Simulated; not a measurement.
# Ce2Al4, PBE: a self-consistent calculation at fixed positions

Program: an electronic-structure code (development build), plane waves with its own PAW datasets. The cell is a crystal's, with a point defect. It was generated, and needn't be a real material.

## Input

Lengths are in Å, energies in eV and positions fractional. Keys for the starting density, mixing and convergence are left out.

```yaml
crystal:
  lattice:
    - [0.052921, 4.068572, 4.061977]
    - [4.11775, 0.010805, 4.104092]
    - [4.118669, 4.111607, 0.009886]
  atoms:
    - { symbol: Ce, position: [0.639834, 0.621199, 0.618122] }
    - { symbol: Al, position: [0.122476, 0.657218, 0.596915] }
    - { symbol: Al, position: [0.615133, 0.677484, 0.088822] }
    - { symbol: Al, position: [0.605627, 0.100479, 0.635006] }
    - { symbol: Al, position: [0.003162, 0.021121, 0.019398] }
    - { symbol: Ce, position: [0.222521, 0.232992, 0.259264] }
kpoints:
  mp_grid: { grid: [4, 4, 4], shift: [0.5, 0.5, 0.5] }
magnetization:
  spin_polarized: false
scf:
  occupations: { method: fermi_dirac }
  lower_state_search: "off"
hamiltonian:
  pseudopotentials: { kind: paw }
  xc: pbe
basis:
  ecutwfc: 420
```

## Result

- Free energy: -15301.0488 eV per cell, -2550.1748 eV per atom (its zero depends on the PAW datasets)
- Energy extrapolated to zero smearing: -15300.8327 eV per cell
- Valence electrons: 36
- k-points at the start of the run: 32
- Spin: not polarised

Electrons near each atom are the smooth valence density's integral over a sphere (radii in Å: Ce 1.40, Al 1.40). The spheres may overlap, only waves up to 11 Å⁻¹ are summed, and the values aren't ionic charges.

| Atom | Electrons |
|---|---|
| Ce 1 | 9.61 |
| Al 2 | 2.10 |
| Al 3 | 2.11 |
| Al 4 | 2.14 |
| Al 5 | 1.77 |
| Ce 6 | 9.37 |

Long-wave Fourier components of the smooth valence density, as its integral over the cell times exp(-iG·r), in electrons:

| h k l | d, Å | Re | Im |
|---|---|---|---|
| 1 1 1 | 4.745 | 2.33 | 9.21 |
| 0 0 1 | 4.730 | -5.81 | -1.37 |
| 0 1 0 | 4.728 | -3.59 | -0.65 |
| 1 0 0 | 4.664 | -3.43 | -0.70 |
| 0 1 1 | 4.091 | -5.25 | -6.35 |
| 1 0 1 | 4.084 | -6.50 | -6.69 |
| 1 1 0 | 4.078 | -6.36 | -7.81 |
| 1 1 2 | 2.910 | 0.84 | 0.53 |
| 1 2 1 | 2.907 | 0.62 | 0.83 |
| 0 1 -1 | 2.897 | 8.49 | 0.55 |
| 2 1 1 | 2.874 | 0.60 | 2.20 |
| 1 -1 0 | 2.872 | 8.26 | -0.07 |
| 1 0 -1 | 2.870 | 8.24 | 0.67 |
| 1 2 2 | 2.482 | 3.13 | -4.97 |

This state isn't known to be the ground state.
